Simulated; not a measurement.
# MgN2Be2FeO3Bi, r2SCAN: a self-consistent calculation at fixed positions

Program: an electronic-structure code (development build), plane waves with its own PAW datasets. The cell is a stack of two films. It was generated, and needn't be a real material.

## Input

Lengths are in Å, energies in eV and positions fractional. Keys for the starting density, mixing and convergence are left out.

```yaml
crystal:
  lattice:
    - [4.49234, -0.007826, -0.02873]
    - [0.007731, 3.45541, 0.028363]
    - [-0.041625, 0.053949, 6.582898]
  atoms:
    - { symbol: Mg, position: [0.671849, 0.671362, 0.086836] }
    - { symbol: "N", position: [0.96374, 0.146626, 0.194901] }
    - { symbol: "N", position: [0.433468, 0.626661, 0.321428] }
    - { symbol: Be, position: [0.320278, 0.144462, 0.187688] }
    - { symbol: Be, position: [0.072559, 0.644548, 0.317877] }
    - { symbol: Fe, position: [0.538834, 0.291514, 0.539965] }
    - { symbol: O, position: [0.527184, 0.79858, 0.539258] }
    - { symbol: O, position: [0.528127, 0.282478, 0.843645] }
    - { symbol: O, position: [0.02101, 0.266218, 0.544097] }
    - { symbol: Bi, position: [0.021813, 0.783647, 0.853796] }
kpoints:
  mp_grid: { grid: [4, 5, 3], shift: [0.0, 0.0, 0.5] }
magnetization:
  spin_polarized: true
scf:
  occupations: { method: gaussian, width: 0.0127 }
hamiltonian:
  pseudopotentials: { kind: paw }
  xc: r2scan
basis:
  ecutwfc: 500
```

## Result

- Free energy: -21477.7558 eV per cell, -2147.7756 eV per atom (its zero depends on the PAW datasets)
- Energy extrapolated to zero smearing: -21477.7557 eV per cell
- Valence electrons: 73
- k-points at the start of the run: 31
- Spin: collinear
- Total spin moment of the cell: about 3.1 μB

Electrons near each atom are the smooth valence density's integral over a sphere (radii in Å: Mg 1.40, N 1.02, Be 1.31, Fe 1.40, O 0.95, Bi 1.40). The spheres may overlap, only waves up to 11 Å⁻¹ are summed, and the values aren't ionic charges. The spin moments are the program's own, from other spheres that don't overlap.

| Atom | Electrons | Spin moment, μB |
|---|---|---|
| Mg 1 | 10.04 | -0.01 |
| N 2 | 4.93 | -0.01 |
| N 3 | 5.20 | -0.04 |
| Be 4 | 2.81 | 0.00 |
| Be 5 | 2.83 | 0.00 |
| Fe 6 | 17.08 | 2.79 |
| O 7 | 5.89 | 0.08 |
| O 8 | 5.58 | -0.02 |
| O 9 | 5.59 | 0.13 |
| Bi 10 | 12.76 | -0.05 |

Long-wave Fourier components of the smooth valence density, as its integral over the cell times exp(-iG·r), in electrons:

| h k l | d, Å | Re | Im |
|---|---|---|---|
| 0 0 1 | 6.582 | -6.95 | 5.45 |
| 1 0 0 | 4.492 | -10.5 | 7.95 |
| 1 0 -1 | 3.732 | 12.6 | 1.66 |
| 1 0 1 | 3.688 | 15.3 | 4.94 |
| 0 1 0 | 3.455 | -5.16 | -1.75 |
| 0 0 2 | 3.291 | 11.7 | -3.86 |
| 0 1 1 | 3.080 | 4.83 | 18.3 |
| 0 1 -1 | 3.039 | -1.65 | 14.3 |
| 1 1 0 | 2.740 | 7.51 | 3.51 |
| 1 -1 0 | 2.738 | 9.53 | -8.22 |
| 1 0 -2 | 2.671 | -19.3 | -0.70 |
| 1 0 2 | 2.639 | -3.08 | 12.0 |
| 1 -1 -1 | 2.547 | -7.27 | 0.89 |
| 1 1 1 | 2.534 | -17.1 | 0.03 |

This state isn't known to be the ground state.
